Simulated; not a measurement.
# SmO6Ba2Re, PBE: a self-consistent calculation at fixed positions

Program: an electronic-structure code (development build), plane waves with its own PAW datasets. The cell is strained, with displaced atoms. It was generated, and needn't be a real material.

## Input

Lengths are in Å, energies in eV and positions fractional. Keys for the starting density, mixing and convergence are left out.

```yaml
crystal:
  lattice:
    - [-0.101878, 4.137264, 4.156387]
    - [4.418984, -0.171567, 4.226077]
    - [4.28843, 4.076399, -0.041013]
  atoms:
    - { symbol: Sm, position: [0.496368, 0.483758, 0.50589] }
    - { symbol: O, position: [0.751789, 0.243647, 0.248768] }
    - { symbol: O, position: [0.24317, 0.764162, 0.240882] }
    - { symbol: O, position: [0.247969, 0.753516, 0.743837] }
    - { symbol: O, position: [0.716404, 0.302334, 0.760292] }
    - { symbol: O, position: [0.251174, 0.241812, 0.756385] }
    - { symbol: O, position: [0.750221, 0.765888, 0.258024] }
    - { symbol: Ba, position: [0.270133, 0.224576, 0.257788] }
    - { symbol: Ba, position: [0.771179, 0.753842, 0.748532] }
    - { symbol: Re, position: [0.984189, 0.005931, 0.01128] }
kpoints:
  mp_grid: { grid: [4, 4, 4], shift: [0.5, 0.0, 0.0] }
magnetization:
  spin_polarized: true
scf:
  occupations: { method: fermi_dirac }
hamiltonian:
  pseudopotentials: { kind: paw }
  xc: pbe
basis:
  ecutwfc: 420
```

## Result

- Free energy: -34424.3279 eV per cell, -3442.4328 eV per atom (its zero depends on the PAW datasets)
- Energy extrapolated to zero smearing: -34424.2236 eV per cell
- Valence electrons: 87
- k-points at the start of the run: 32
- Spin: collinear
- Total spin moment of the cell: about 7.0 μB

Electrons near each atom are the smooth valence density's integral over a sphere (radii in Å: Sm 1.40, O 0.95, Ba 1.40, Re 1.40). The spheres may overlap, only waves up to 11 Å⁻¹ are summed, and the values aren't ionic charges. The spin moments are the program's own, from other spheres that don't overlap.

| Atom | Electrons | Spin moment, μB |
|---|---|---|
| Sm 1 | 14.35 | 4.58 |
| O 2 | 5.66 | 0.03 |
| O 3 | 5.66 | 0.04 |
| O 4 | 5.60 | 0.01 |
| O 5 | 5.69 | -0.03 |
| O 6 | 5.69 | -0.01 |
| O 7 | 5.66 | 0.06 |
| Ba 8 | 7.36 | 0.01 |
| Ba 9 | 7.35 | 0.01 |
| Re 10 | 13.53 | 1.03 |

Long-wave Fourier components of the smooth valence density, as its integral over the cell times exp(-iG·r), in electrons:

| h k l | d, Å | Re | Im |
|---|---|---|---|
| 0 1 0 | 5.069 | 0.35 | -1.32 |
| 1 0 0 | 4.957 | -1.63 | 0.68 |
| 0 0 1 | 4.871 | -0.73 | -0.29 |
| 1 1 1 | 4.804 | 0.40 | -1.21 |
| 0 1 1 | 4.400 | 21.0 | -4.30 |
| 1 1 0 | 4.211 | 21.4 | 2.29 |
| 1 0 1 | 4.187 | 21.6 | 0.22 |
| 1 -1 0 | 3.118 | 15.8 | -3.78 |
| 1 2 1 | 3.050 | 14.2 | -0.88 |
| 1 0 -1 | 3.034 | 14.4 | 2.15 |
| 0 1 -1 | 3.009 | 14.7 | 3.63 |
| 1 1 2 | 2.954 | 14.1 | -1.62 |
| 2 1 1 | 2.931 | 13.8 | 0.93 |
| 0 2 1 | 2.682 | -2.78 | -1.58 |

This state isn't known to be the ground state. An open f shell has many self-consistent states, and a run often ends in a higher one.
